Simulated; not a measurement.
# CrLi2O2, r2SCANh: a self-consistent calculation at fixed positions

Program: an electronic-structure code (development build), plane waves with its own PAW datasets. The cell is a known structure type with other elements put in, at an estimated volume. It was generated, and needn't be a real material.

## Input

Lengths are in Å, energies in eV and positions fractional. Keys for the starting density, mixing and convergence are left out.

```yaml
crystal:
  lattice:
    - [0.0, 2.788372, 0.0]
    - [3.755623, 0.0, 0.0]
    - [1.877811, 1.394186, -4.52822]
  atoms:
    - { symbol: Cr, position: [0.0, 0.5, 0.0], spin: 3.0 }
    - { symbol: Li, position: [0.293, 0.793, 0.414], spin: 0.0 }
    - { symbol: Li, position: [0.707, 0.207, 0.586], spin: 0.0 }
    - { symbol: O, position: [0.356, 0.356, 0.288], spin: 0.0 }
    - { symbol: O, position: [0.644, 0.644, 0.712], spin: 0.0 }
kpoints:
  mp_grid: { grid: [4, 3, 2], shift: [0, 0, 0] }
magnetization:
  spin_polarized: true
scf:
  occupations: { method: fermi_dirac, width: 0.1084 }
hamiltonian:
  pseudopotentials: { kind: paw }
  xc: r2scanh
basis:
  ecutwfc: 500
```

## Result

The hybrid ran on the mesh above. Its free energy and density were then corrected to a 7×5×4 mesh, by adding the change that an r2SCAN run showed between the two meshes.

- Free energy: -4933.7604 eV per cell, -986.7521 eV per atom (its zero depends on the PAW datasets)
- Valence electrons: 32
- k-points at the start of the run: 14
- Spin: collinear
- Total spin moment of the cell: about 3.9 μB

Electrons near each atom are the smooth valence density's integral over a sphere (radii in Å: Cr 1.40, Li 1.40, O 0.95). The spheres may overlap, only waves up to 11 Å⁻¹ are summed, and the values aren't ionic charges. The spin moments are the program's own, from other spheres that don't overlap.

| Atom | Electrons | Spin moment, μB |
|---|---|---|
| Cr 1 | 14.26 | 2.75 |
| Li 2 | 3.92 | 0.00 |
| Li 3 | 3.92 | 0.00 |
| O 4 | 5.86 | 0.07 |
| O 5 | 5.86 | 0.07 |

Long-wave Fourier components of the smooth valence density, as its integral over the cell times exp(-iG·r), in electrons:

| h k l | d, Å | Re | Im |
|---|---|---|---|
| 0 0 1 | 4.528 | 4.85 | 0.00 |
| 0 1 0 | 3.469 | -15.3 | 0.00 |
| 0 1 1 | 3.469 | -15.3 | 0.00 |
| 1 0 0 | 2.665 | 2.51 | 0.00 |
| 1 0 1 | 2.665 | 2.51 | 0.00 |
| 0 1 2 | 2.353 | -3.39 | 0.00 |
| 0 1 -1 | 2.353 | -3.39 | 0.00 |
| 0 0 2 | 2.264 | 2.83 | 0.00 |
| 1 1 1 | 2.239 | -3.66 | 0.00 |
| 1 -1 0 | 2.239 | -3.66 | 0.00 |
| 1 0 2 | 2.048 | 14.9 | 0.00 |
| 1 0 -1 | 2.048 | 14.9 | 0.00 |
| 1 1 0 | 2.007 | -5.61 | 0.00 |
| 1 1 2 | 2.007 | -5.61 | 0.00 |

This state isn't known to be the ground state. A hybrid can settle in a wrong state on a partly filled d or f shell, so these values are doubtful.
